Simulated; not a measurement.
# PdCl, PBE: a self-consistent calculation at fixed positions

Program: an electronic-structure code (development build), plane waves with its own PAW datasets. The cell is a known structure type with other elements put in, then strained and with its atoms displaced. It was generated, and needn't be a real material.

## Input

Lengths are in Å, energies in eV and positions fractional. Keys for the starting density, mixing and convergence are left out.

```yaml
crystal:
  lattice:
    - [0.02259, 2.600583, 2.619554]
    - [2.784263, -0.039629, 2.681773]
    - [2.779667, 2.658206, -0.035033]
  atoms:
    - { symbol: Pd, position: [0.991397, 0.017366, 0.94069] }
    - { symbol: Cl, position: [0.26177, 0.171181, 0.293309] }
kpoints:
  mp_grid: { grid: [6, 6, 6], shift: [0.5, 0.5, 0.0] }
magnetization:
  spin_polarized: false
scf:
  occupations: { method: fermi_dirac }
  lower_state_search: "off"
hamiltonian:
  pseudopotentials: { kind: paw }
  xc: pbe
basis:
  ecutwfc: 420
```

## Result

- Free energy: -8051.5750 eV per cell, -4025.7875 eV per atom (its zero depends on the PAW datasets)
- Energy extrapolated to zero smearing: -8051.5423 eV per cell
- Valence electrons: 25
- k-points at the start of the run: 108
- Spin: not polarised

Electrons near each atom are the smooth valence density's integral over a sphere (radii in Å: Pd 1.40, Cl 1.28). The spheres may overlap, only waves up to 11 Å⁻¹ are summed, and the values aren't ionic charges.

| Atom | Electrons |
|---|---|
| Pd 1 | 17.59 |
| Cl 2 | 6.64 |

Long-wave Fourier components of the smooth valence density, as its integral over the cell times exp(-iG·r), in electrons:

| h k l | d, Å | Re | Im |
|---|---|---|---|
| 0 1 0 | 3.153 | 13.7 | -4.56 |
| 0 0 1 | 3.147 | 10.3 | 0.90 |
| 1 1 1 | 3.089 | 10.8 | 7.29 |
| 1 0 0 | 3.055 | 11.5 | -2.90 |
| 0 1 1 | 2.771 | 7.55 | 2.17 |
| 1 1 0 | 2.667 | 7.90 | -1.79 |
| 1 0 1 | 2.648 | 6.84 | 5.34 |
| 1 2 1 | 1.931 | 7.82 | 2.17 |
| 1 1 2 | 1.921 | 6.63 | 4.35 |
| 0 1 -1 | 1.914 | 6.98 | -2.42 |
| 1 0 -1 | 1.912 | 7.83 | -1.97 |
| 1 -1 0 | 1.908 | 7.76 | 0.50 |
| 2 1 1 | 1.845 | 7.13 | 2.46 |
| 0 2 1 | 1.665 | 4.89 | 1.25 |

This state isn't known to be the ground state.
